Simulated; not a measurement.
# ThSi2Mn2, PBEsol with spin-orbit coupling: a self-consistent calculation at fixed positions

Program: an electronic-structure code (development build), plane waves with its own PAW datasets. The cell is a crystal's, with a point defect. It was generated, and needn't be a real material.

## Input

Lengths are in Å, energies in eV and positions fractional. Keys for the starting density, mixing and convergence are left out.

```yaml
crystal:
  lattice:
    - [-0.052419, 4.067558, -0.001825]
    - [4.080678, -0.052419, -0.096087]
    - [2.139501, 2.009951, -5.333405]
  atoms:
    - { symbol: Th, position: [0.005395, 0.062788, 0.005633] }
    - { symbol: Si, position: [0.392967, 0.387263, 0.220149] }
    - { symbol: Mn, position: [0.604924, 0.553036, 0.781842], spin: 4.5, spin_axis: [0.44464, -0.70348, 0.55444] }
    - { symbol: Mn, position: [0.725676, 0.285777, 0.492284], spin: 4.5, spin_axis: [0.44464, -0.70348, 0.55444] }
    - { symbol: Si, position: [0.247025, 0.771556, 0.503979] }
kpoints:
  mp_grid: { grid: [5, 5, 4], shift: [0.5, 0.5, 0.0] }
magnetization:
  noncollinear: true
  spin_orbit: true
scf:
  occupations: { method: fermi_dirac, width: 0.1285 }
hamiltonian:
  pseudopotentials: { kind: paw_fr }
  xc: pbesol
basis:
  ecutwfc: 420
```

## Result

- Free energy: -22109.6568 eV per cell, -4421.9314 eV per atom (its zero depends on the PAW datasets)
- Energy extrapolated to zero smearing: -22109.5051 eV per cell
- Valence electrons: 50
- k-points at the start of the run: 100
- Spin: spinor wavefunctions
- Total spin moment of the cell: about (-0.2, -1.0, -0.5) μB

Electrons near each atom are the smooth valence density's integral over a sphere (radii in Å: Th 1.40, Si 1.40, Mn 1.40). The spheres may overlap, only waves up to 11 Å⁻¹ are summed, and the values aren't ionic charges. The spin moments are the program's own, under a smooth weight round each atom that overlaps its neighbours', so an atom can show some of a neighbour's spin and they needn't add up to the total.

| Atom | Electrons | Spin moment (x, y, z), μB |
|---|---|---|
| Th 1 | 8.62 | 0.00, 0.01, 0.01 |
| Si 2 | 3.73 | 0.00, 0.01, 0.01 |
| Mn 3 | 14.91 | 0.32, 1.16, 0.51 |
| Mn 4 | 14.55 | -0.47, -2.08, -0.95 |
| Si 5 | 3.41 | 0.00, 0.01, 0.00 |

Long-wave Fourier components of the smooth valence density, as its integral over the cell times exp(-iG·r), in electrons:

| h k l | d, Å | Re | Im |
|---|---|---|---|
| 0 0 1 | 5.280 | -4.54 | 9.46 |
| 0 1 1 | 3.865 | -0.46 | -1.76 |
| 1 0 1 | 3.797 | -2.29 | -16.7 |
| 1 0 0 | 3.793 | -6.88 | 15.8 |
| 0 1 0 | 3.744 | -9.72 | -9.25 |
| 1 -1 0 | 2.917 | 3.56 | -6.04 |
| 1 1 1 | 2.842 | 2.30 | 2.59 |
| 0 1 2 | 2.729 | 9.31 | -16.1 |
| 1 0 2 | 2.664 | 5.48 | 0.49 |
| 1 0 -1 | 2.659 | 8.38 | -0.85 |
| 0 0 2 | 2.640 | 3.52 | 4.16 |
| 0 1 -1 | 2.604 | 6.59 | 16.2 |
| 1 -1 -1 | 2.589 | 10.9 | -4.47 |
| 1 1 2 | 2.539 | 10.5 | 7.47 |

This state isn't known to be the ground state.
